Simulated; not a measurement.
# W4Te7, PBE: a self-consistent calculation at fixed positions

Program: an electronic-structure code (development build), plane waves with its own PAW datasets. The cell is a crystal's, with a point defect. It was generated, and needn't be a real material.

## Input

Lengths are in Å, energies in eV and positions fractional. Keys for the starting density, mixing and convergence are left out.

```yaml
crystal:
  lattice:
    - [6.121464, -0.006866, 0.041456]
    - [-0.003821, 3.443399, 0.014495]
    - [0.09285, 0.058335, 13.743088]
  atoms:
    - { symbol: W, position: [0.554142, 0.96244, 0.976496] }
    - { symbol: W, position: [0.467465, 0.508691, 0.472049] }
    - { symbol: W, position: [0.885745, 0.496169, 0.998134] }
    - { symbol: W, position: [0.124032, 0.970437, 0.503934] }
    - { symbol: Te, position: [0.693535, 0.985793, 0.600801] }
    - { symbol: Te, position: [0.362093, 0.980113, 0.33811] }
    - { symbol: Te, position: [0.645894, 0.491679, 0.839027] }
    - { symbol: Te, position: [0.841607, 0.502938, 0.395783] }
    - { symbol: Te, position: [0.13718, 0.982428, 0.894493] }
    - { symbol: Te, position: [0.805806, 0.001335, 0.138685] }
    - { symbol: Te, position: [0.207964, 0.500141, 0.64098] }
kpoints:
  mp_grid: { grid: [3, 5, 2], shift: [0.5, 0.0, 0.5] }
magnetization:
  spin_polarized: false
scf:
  occupations: { method: fermi_dirac }
  lower_state_search: "off"
hamiltonian:
  pseudopotentials: { kind: paw }
  xc: pbe
basis:
  ecutwfc: 420
```

## Result

- Free energy: -90396.0467 eV per cell, -8217.8224 eV per atom (its zero depends on the PAW datasets)
- Energy extrapolated to zero smearing: -90395.9784 eV per cell
- Valence electrons: 168
- k-points at the start of the run: 15
- Spin: not polarised

Electrons near each atom are the smooth valence density's integral over a sphere (radii in Å: W 1.40, Te 1.40). The spheres may overlap, only waves up to 11 Å⁻¹ are summed, and the values aren't ionic charges.

| Atom | Electrons |
|---|---|
| W 1 | 12.55 |
| W 2 | 12.78 |
| W 3 | 12.71 |
| W 4 | 12.63 |
| Te 5 | 14.15 |
| Te 6 | 14.34 |
| Te 7 | 14.34 |
| Te 8 | 14.30 |
| Te 9 | 14.26 |
| Te 10 | 14.30 |
| Te 11 | 14.31 |

Long-wave Fourier components of the smooth valence density, as its integral over the cell times exp(-iG·r), in electrons:

| h k l | d, Å | Re | Im |
|---|---|---|---|
| 0 0 1 | 13.742 | -12.3 | 9.49 |
| 0 0 2 | 6.871 | 41.1 | 19.0 |
| 1 0 0 | 6.121 | -2.66 | 15.2 |
| 1 0 1 | 5.620 | 13.4 | 20.4 |
| 1 0 -1 | 5.564 | -0.10 | 23.4 |
| 1 0 2 | 4.601 | 12.9 | -4.29 |
| 0 0 3 | 4.581 | 4.38 | 11.8 |
| 1 0 -2 | 4.540 | -4.56 | 14.4 |
| 1 0 3 | 3.692 | 10.2 | -10.1 |
| 1 0 -3 | 3.644 | -15.4 | -6.65 |
| 0 1 0 | 3.443 | 9.88 | 6.79 |
| 0 0 4 | 3.435 | -28.8 | 5.06 |
| 0 1 1 | 3.347 | 10.0 | -13.1 |
| 0 1 -1 | 3.333 | 9.79 | 10.4 |

This state isn't known to be the ground state.
